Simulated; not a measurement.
# F4Ge, PBE: a self-consistent calculation at fixed positions

Program: an electronic-structure code (development build), plane waves with its own PAW datasets. The cell matches entry 1530188 of the Crystallography Open Database, at 1.009 times its volume per atom.

## Input

Lengths are in Å, energies in eV and positions fractional. Keys for the starting density, mixing and convergence are left out.

```yaml
crystal:
  lattice:
    - [-2.75038775, 2.75038775, 2.75038775]
    - [2.75038775, -2.75038775, 2.75038775]
    - [2.75038775, 2.75038775, -2.75038775]
  atoms:
    - { symbol: F, position: [0.3496, 0.3496, 0.3496] }
    - { symbol: F, position: [0.6504, 0.0, 0.0] }
    - { symbol: F, position: [0.0, 0.0, 0.6504] }
    - { symbol: F, position: [0.0, 0.6504, 0.0] }
    - { symbol: Ge, position: [0.0, 0.0, 0.0] }
kpoints:
  mp_grid: { grid: [5, 5, 5], shift: [0.0, 0.0, 0.0] }
magnetization:
  spin_polarized: false
scf:
  occupations: { method: fermi_dirac, width: 0.0197 }
hamiltonian:
  pseudopotentials: { kind: paw }
  xc: pbe
basis:
  ecutwfc: 420
```

## Result

- Free energy: -7528.8820 eV per cell, -1505.7764 eV per atom (its zero depends on the PAW datasets)
- Energy extrapolated to zero smearing: -7528.8820 eV per cell
- Valence electrons: 42
- k-points at the start of the run: 10
- Spin: not polarised

Electrons near each atom are the smooth valence density's integral over a sphere (radii in Å: F 0.96, Ge 1.40). The spheres may overlap, only waves up to 11 Å⁻¹ are summed, and the values aren't ionic charges.

| Atom | Electrons |
|---|---|
| F 1 | 6.78 |
| F 2 | 6.78 |
| F 3 | 6.78 |
| F 4 | 6.78 |
| Ge 5 | 16.09 |

Long-wave Fourier components of the smooth valence density, as its integral over the cell times exp(-iG·r), in electrons:

| h k l | d, Å | Re | Im |
|---|---|---|---|
| 0 0 1 | 3.890 | 15.6 | 0.00 |
| 0 1 0 | 3.890 | 15.6 | 0.00 |
| 0 1 -1 | 3.890 | 15.6 | 0.00 |
| 1 0 0 | 3.890 | 15.6 | 0.00 |
| 1 0 -1 | 3.890 | 15.6 | 0.00 |
| 1 -1 0 | 3.890 | 15.6 | 0.00 |
| 1 1 -1 | 2.750 | -3.07 | 0.00 |
| 1 -1 1 | 2.750 | -3.07 | 0.00 |
| 1 -1 -1 | 2.750 | -3.07 | 0.00 |
| 0 1 1 | 2.246 | 5.84 | 11.6 |
| 0 1 -2 | 2.246 | 5.84 | 11.6 |
| 0 2 -1 | 2.246 | 5.84 | -11.6 |
| 1 0 1 | 2.246 | 5.84 | 11.6 |
| 1 0 -2 | 2.246 | 5.84 | 11.6 |

This state isn't known to be the ground state.
